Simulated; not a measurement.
# Mn4Tb2, r2SCAN: a self-consistent calculation at fixed positions

Program: an electronic-structure code (development build), plane waves with its own PAW datasets. The cell is strained, with displaced atoms. It was generated, and needn't be a real material.

## Input

Lengths are in Å, energies in eV and positions fractional. Keys for the starting density, mixing and convergence are left out.

```yaml
crystal:
  lattice:
    - [0.001969, 3.7366, 3.739819]
    - [3.732462, 0.003857, 3.737932]
    - [3.734434, 3.736684, 0.001886]
  atoms:
    - { symbol: Mn, position: [0.632389, 0.648603, 0.607261] }
    - { symbol: Mn, position: [0.139389, 0.625467, 0.632599] }
    - { symbol: Mn, position: [0.601929, 0.652695, 0.115431] }
    - { symbol: Mn, position: [0.622545, 0.124125, 0.608206] }
    - { symbol: Tb, position: [0.97818, 0.04003, 0.005063] }
    - { symbol: Tb, position: [0.242888, 0.243918, 0.276774] }
kpoints:
  mp_grid: { grid: [4, 4, 4], shift: [0.5, 0.0, 0.0] }
magnetization:
  spin_polarized: false
scf:
  occupations: { method: fermi_dirac, width: 0.0239 }
  lower_state_search: standard
hamiltonian:
  pseudopotentials: { kind: paw }
  xc: r2scan
basis:
  ecutwfc: 500
```

## Result

- Free energy: -35514.1159 eV per cell, -5919.0193 eV per atom (its zero depends on the PAW datasets)
- Energy extrapolated to zero smearing: -35514.1056 eV per cell
- Valence electrons: 98
- k-points at the start of the run: 32
- Spin: not polarised

Electrons near each atom are the smooth valence density's integral over a sphere (radii in Å: Mn 1.40, Tb 1.40). The spheres may overlap, only waves up to 11 Å⁻¹ are summed, and the values aren't ionic charges.

| Atom | Electrons |
|---|---|
| Mn 1 | 14.54 |
| Mn 2 | 14.51 |
| Mn 3 | 14.52 |
| Mn 4 | 14.56 |
| Tb 5 | 16.94 |
| Tb 6 | 16.93 |

Long-wave Fourier components of the smooth valence density, as the integral over the cell of the density times exp(-iG·r), in electrons:

| h k l | d, Å | Re | Im |
|---|---|---|---|
| 1 1 1 | 4.316 | -0.96 | -5.99 |
| 0 0 1 | 4.313 | -6.38 | 1.74 |
| 1 0 0 | 4.313 | -4.29 | 3.22 |
| 0 1 0 | 4.310 | 0.17 | 2.13 |
| 1 1 0 | 3.738 | -1.81 | -2.48 |
| 1 0 1 | 3.735 | 1.45 | 2.83 |
| 0 1 1 | 3.732 | -1.43 | -2.14 |
| 2 1 1 | 2.643 | 20.8 | 5.93 |
| 1 1 2 | 2.641 | 19.8 | -5.15 |
| 1 0 -1 | 2.641 | 20.2 | 1.23 |
| 1 2 1 | 2.641 | 20.0 | -6.29 |
| 0 1 -1 | 2.641 | 20.2 | 0.98 |
| 1 -1 0 | 2.639 | 19.4 | 8.71 |
| 2 2 1 | 2.254 | 17.7 | -24.6 |

This state isn't known to be the ground state. Spin polarisation was switched off, and a magnetic state may lie much lower.
